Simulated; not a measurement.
# PrCo2SiC, PBE: a self-consistent calculation at fixed positions

Program: an electronic-structure code (development build), plane waves with its own PAW datasets. The cell is a crystal's, with a point defect. It was generated, and needn't be a real material.

## Input

Lengths are in Å, energies in eV and positions fractional. Keys for the starting density, mixing and convergence are left out.

```yaml
crystal:
  lattice:
    - [-1.981248, 2.96873, 4.45358]
    - [4.233818, 0.037421, 0.095397]
    - [2.038335, 3.132552, -4.539445]
  atoms:
    - { symbol: Pr, position: [0.670405, 0.180664, 0.338841] }
    - { symbol: Co, position: [0.783636, 0.507579, 0.76545] }
    - { symbol: Co, position: [0.198929, 0.506827, 0.209123] }
    - { symbol: Si, position: [0.982058, 0.993311, 0.995569] }
    - { symbol: C, position: [0.507601, 0.497026, 0.491581] }
kpoints:
  mp_grid: { grid: [4, 5, 4], shift: [0.0, 0.5, 0.0] }
magnetization:
  spin_polarized: true
scf:
  occupations: { method: fermi_dirac }
hamiltonian:
  pseudopotentials: { kind: paw }
  xc: pbe
basis:
  ecutwfc: 420
```

## Result

- Free energy: -18072.1563 eV per cell, -3614.4313 eV per atom (its zero depends on the PAW datasets)
- Energy extrapolated to zero smearing: -18072.0052 eV per cell
- Valence electrons: 55
- k-points at the start of the run: 42
- Spin: collinear
- Total spin moment of the cell: about 1.9 μB

Electrons near each atom are the smooth valence density's integral over a sphere (radii in Å: Pr 1.40, Co 1.39, Si 1.40, C 1.06). The spheres may overlap, only waves up to 11 Å⁻¹ are summed, and the values aren't ionic charges. The spin moments are the program's own, from other spheres that don't overlap.

| Atom | Electrons | Spin moment, μB |
|---|---|---|
| Pr 1 | 10.39 | 1.95 |
| Co 2 | 17.12 | 0.01 |
| Co 3 | 16.88 | -0.25 |
| Si 4 | 3.17 | 0.00 |
| C 5 | 4.01 | 0.01 |

Long-wave Fourier components of the smooth valence density, as its integral over the cell times exp(-iG·r), in electrons:

| h k l | d, Å | Re | Im |
|---|---|---|---|
| 0 0 1 | 5.131 | -0.45 | -7.49 |
| 1 0 0 | 4.997 | 2.67 | 8.84 |
| 1 0 -1 | 4.539 | 30.7 | -8.32 |
| 0 1 0 | 3.904 | -26.0 | -5.51 |
| 1 -1 -1 | 3.768 | -24.5 | -5.98 |
| 0 1 1 | 3.507 | -7.34 | 0.98 |
| 1 -1 0 | 3.445 | -9.53 | -1.23 |
| 1 0 1 | 3.049 | -13.5 | -3.32 |
| 0 1 -1 | 2.818 | 1.69 | 4.71 |
| 1 1 0 | 2.805 | -0.31 | 4.06 |
| 1 -1 -2 | 2.746 | 2.62 | 4.25 |
| 1 0 -2 | 2.742 | 5.70 | 0.55 |
| 2 0 -1 | 2.680 | 11.6 | 0.79 |
| 2 -1 -1 | 2.675 | -3.32 | 3.33 |

This state isn't known to be the ground state. An open f shell has many self-consistent states, and a run often ends in a higher one.
